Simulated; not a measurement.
# Li2Mn2O6, PBE: a self-consistent calculation at fixed positions

Program: an electronic-structure code (development build), plane waves with its own PAW datasets. The cell is a known structure type with other elements put in, at an estimated volume. It was generated, and needn't be a real material.

## Input

Lengths are in Å, energies in eV and positions fractional. Keys for the starting density, mixing and convergence are left out.

```yaml
crystal:
  lattice:
    - [2.52957831, 4.38135444, 0.0]
    - [-2.52957831, 4.38135444, 0.0]
    - [-2.52957831, 1.46044848, 4.54006784]
  atoms:
    - { symbol: Li, position: [0.275, 0.45, 0.825] }
    - { symbol: Li, position: [0.775, 0.45, 0.325] }
    - { symbol: Mn, position: [0.0, 0.0, 0.0], spin: 4.5 }
    - { symbol: Mn, position: [0.5, 0.0, 0.5], spin: 4.5 }
    - { symbol: O, position: [0.1062, 0.179, 0.1743] }
    - { symbol: O, position: [0.7148, 0.9319, 0.1743] }
    - { symbol: O, position: [0.3533, 0.5405, 0.1743] }
    - { symbol: O, position: [0.2148, 0.179, 0.6743] }
    - { symbol: O, position: [0.8533, 0.9319, 0.6743] }
    - { symbol: O, position: [0.6062, 0.5405, 0.6743] }
kpoints:
  mp_grid: { grid: [4, 5, 4], shift: [0.0, 0.5, 0.0] }
magnetization:
  spin_polarized: true
scf:
  occupations: { method: fermi_dirac, width: 0.0294 }
hamiltonian:
  pseudopotentials: { kind: paw }
  xc: pbe
basis:
  ecutwfc: 420
```

## Result

- Free energy: -11612.0685 eV per cell, -1161.2068 eV per atom (its zero depends on the PAW datasets)
- Energy extrapolated to zero smearing: -11612.0583 eV per cell
- Valence electrons: 72
- k-points at the start of the run: 42
- Spin: collinear
- Total spin moment of the cell: about 4.0 μB

Electrons near each atom are the smooth valence density's integral over a sphere (radii in Å: Li 1.40, Mn 1.40, O 0.95). The spheres may overlap, only waves up to 11 Å⁻¹ are summed, and the values aren't ionic charges. The spin moments are the program's own, from other spheres that don't overlap.

| Atom | Electrons | Spin moment, μB |
|---|---|---|
| Li 1 | 3.32 | 0.00 |
| Li 2 | 3.32 | 0.00 |
| Mn 3 | 15.51 | 1.89 |
| Mn 4 | 15.51 | 1.89 |
| O 5 | 5.58 | -0.07 |
| O 6 | 5.58 | -0.07 |
| O 7 | 5.58 | -0.07 |
| O 8 | 5.58 | -0.07 |
| O 9 | 5.58 | -0.07 |
| O 10 | 5.58 | -0.07 |

Long-wave Fourier components of the smooth valence density, as its integral over the cell times exp(-iG·r), in electrons:

| h k l | d, Å | Re | Im |
|---|---|---|---|
| 1 0 -1 | 3.685 | 22.3 | -3.55 |
| 1 1 1 | 3.685 | 22.3 | 3.55 |
| 0 1 0 | 3.685 | 22.3 | -3.55 |
| 1 0 1 | 2.689 | 18.4 | -3.59 |
| 1 1 -1 | 2.689 | 18.4 | 3.59 |
| 0 1 2 | 2.689 | 18.4 | -3.59 |
| 2 1 0 | 2.530 | 10.6 | 0.00 |
| 1 2 1 | 2.530 | 10.6 | 0.00 |
| 1 -1 -1 | 2.530 | 10.6 | 0.00 |
| 0 0 2 | 2.270 | 2.71 | -14.5 |
| 2 1 1 | 2.210 | -14.4 | -7.45 |
| 2 1 -1 | 2.210 | 14.4 | -7.45 |
| 1 2 0 | 2.210 | -14.4 | 7.45 |
| 1 2 2 | 2.210 | 14.4 | 7.45 |

This state isn't known to be the ground state.
